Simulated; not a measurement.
# NH3, PBE: a self-consistent calculation at fixed positions

Program: an electronic-structure code (development build), plane waves with its own PAW datasets. The system is an isolated atom, molecule or cluster in a periodic box.

## Input

Lengths are in Å, energies in eV and positions fractional. Keys for the starting density, mixing and convergence are left out.

```yaml
crystal:
  lattice:
    - [10.801214, 0.0, 0.0]
    - [0.0, 10.325478, 0.0]
    - [0.0, 0.0, 10.584266]
  atoms:
    - { symbol: "N", position: [0.49571941, 0.469515251, 0.493424881] }
    - { symbol: H, position: [0.57138256, 0.44836555, 0.538344318] }
    - { symbol: H, position: [0.508935939, 0.55163445, 0.437402897] }
    - { symbol: H, position: [0.42861744, 0.499614941, 0.562597103] }
kpoints:
  mp_grid: { grid: [1, 1, 1], shift: [0.0, 0.0, 0.0] }
magnetization:
  spin_polarized: false
scf:
  occupations: { method: fermi_dirac }
  lower_state_search: "off"
hamiltonian:
  pseudopotentials: { kind: paw }
  xc: pbe
basis:
  ecutwfc: 420
```

## Result

- Free energy: -432.5031 eV per cell, -108.1258 eV per atom (its zero depends on the PAW datasets)
- Energy extrapolated to zero smearing: -432.5031 eV per cell
- Valence electrons: 8
- k-points at the start of the run: 1
- Spin: not polarised

Electrons near each atom are the smooth valence density's integral over a sphere (radii in Å: N 1.02, H 0.66). The spheres may overlap, only waves up to 11 Å⁻¹ are summed, and the values aren't ionic charges.

| Atom | Electrons |
|---|---|
| N 1 | 5.40 |
| H 2 | 1.05 |
| H 3 | 0.91 |
| H 4 | 0.86 |

Long-wave Fourier components of the smooth valence density, as its integral over the cell times exp(-iG·r), in electrons:

| h k l | d, Å | Re | Im |
|---|---|---|---|
| 1 0 0 | 10.801 | -7.57 | -0.12 |
| 0 0 1 | 10.584 | -7.56 | -0.06 |
| 0 1 0 | 10.325 | -7.49 | -1.05 |
| 1 0 1 | 7.560 | 7.20 | 0.20 |
| 1 0 -1 | 7.560 | 7.12 | 0.01 |
| 1 1 0 | 7.464 | 7.11 | 1.11 |
| 1 -1 0 | 7.464 | 7.07 | -0.86 |
| 0 1 1 | 7.391 | 7.13 | 1.05 |
| 0 1 -1 | 7.391 | 7.03 | 0.97 |
| 1 1 1 | 6.100 | -6.82 | -1.11 |
| 1 1 -1 | 6.100 | -6.65 | -1.02 |
| 1 -1 1 | 6.100 | -6.68 | 0.74 |
| 1 -1 -1 | 6.100 | -6.69 | 0.95 |
| 2 0 0 | 5.401 | 6.44 | 0.21 |

This state isn't known to be the ground state.
